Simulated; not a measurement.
# F12SbRbIrBa, a composed functional: a self-consistent calculation at fixed positions

Program: an electronic-structure code (development build), plane waves with its own PAW datasets. The cell is a stack of two films. It was generated, and needn't be a real material.

## Input

Lengths are in Å, energies in eV and positions fractional. Keys for the starting density, mixing and convergence are left out.

```yaml
crystal:
  lattice:
    - [5.30459, 0.043332, -0.010377]
    - [-0.666855, 4.963297, -0.088888]
    - [-0.021267, -0.186699, 10.333925]
  atoms:
    - { symbol: F, position: [0.294744, 0.275627, 0.441161] }
    - { symbol: F, position: [0.363553, 0.70081, 0.273628] }
    - { symbol: F, position: [0.925461, 0.617686, 0.444593] }
    - { symbol: F, position: [0.841571, 0.509082, 0.163994] }
    - { symbol: F, position: [0.780797, 0.121227, 0.34831] }
    - { symbol: F, position: [0.195685, 0.173909, 0.175408] }
    - { symbol: Sb, position: [0.074558, 0.416817, 0.304325] }
    - { symbol: Rb, position: [0.632705, 0.977702, 0.060624] }
    - { symbol: Ir, position: [0.740296, 0.74864, 0.573968] }
    - { symbol: F, position: [0.98737, 0.113932, 0.540258] }
    - { symbol: F, position: [0.631945, 0.949099, 0.733017] }
    - { symbol: F, position: [0.028006, 0.660182, 0.685439] }
    - { symbol: F, position: [0.488066, 0.414173, 0.604244] }
    - { symbol: F, position: [0.690446, 0.429768, 0.885374] }
    - { symbol: F, position: [0.297244, 0.698006, 0.922416] }
    - { symbol: Ba, position: [0.128956, 0.15767, 0.807677] }
kpoints:
  mp_grid: { grid: [4, 4, 2], shift: [0.0, 0.0, 0.5] }
magnetization:
  spin_polarized: false
scf:
  occupations: { method: fermi_dirac }
  lower_state_search: "off"
hamiltonian:
  pseudopotentials: { kind: paw }
  xc: { exchange: r2scan, correlation: pbesol }
basis:
  ecutwfc: 500
```

## Result

- Free energy: -37464.9600 eV per cell, -2341.5600 eV per atom (its zero depends on the PAW datasets)
- Energy extrapolated to zero smearing: -37464.8374 eV per cell
- Valence electrons: 135
- k-points at the start of the run: 16
- Spin: not polarised

Electrons near each atom are the smooth valence density's integral over a sphere (radii in Å: F 0.96, Sb 1.40, Rb 1.40, Ir 1.40, Ba 1.40). The spheres may overlap, only waves up to 11 Å⁻¹ are summed, and the values aren't ionic charges.

| Atom | Electrons |
|---|---|
| F 1 | 6.69 |
| F 2 | 6.70 |
| F 3 | 6.92 |
| F 4 | 6.70 |
| F 5 | 6.70 |
| F 6 | 6.75 |
| Sb 7 | 13.39 |
| Rb 8 | 7.48 |
| Ir 9 | 15.97 |
| F 10 | 6.68 |
| F 11 | 6.70 |
| F 12 | 6.68 |
| F 13 | 6.67 |
| F 14 | 6.62 |
| F 15 | 6.67 |
| Ba 16 | 7.25 |

Long-wave Fourier components of the smooth valence density, as its integral over the cell times exp(-iG·r), in electrons:

| h k l | d, Å | Re | Im |
|---|---|---|---|
| 0 0 1 | 10.329 | -23.6 | -3.06 |
| 1 0 0 | 5.263 | 13.9 | 9.63 |
| 0 0 2 | 5.164 | -5.50 | -1.72 |
| 0 1 0 | 4.966 | -12.8 | 0.79 |
| 1 0 -1 | 4.706 | -1.65 | 2.47 |
| 1 0 1 | 4.673 | -23.9 | -18.8 |
| 0 1 -1 | 4.540 | 19.3 | -10.0 |
| 0 1 1 | 4.414 | -9.27 | 6.83 |
| 1 -1 0 | 3.861 | 6.06 | 12.4 |
| 1 0 -2 | 3.702 | -20.3 | 6.85 |
| 1 0 2 | 3.670 | 7.59 | 14.9 |
| 0 1 -2 | 3.646 | -8.75 | 12.2 |
| 1 -1 1 | 3.643 | -9.07 | 10.4 |
| 1 -1 -1 | 3.591 | -32.1 | -14.5 |

This state isn't known to be the ground state.
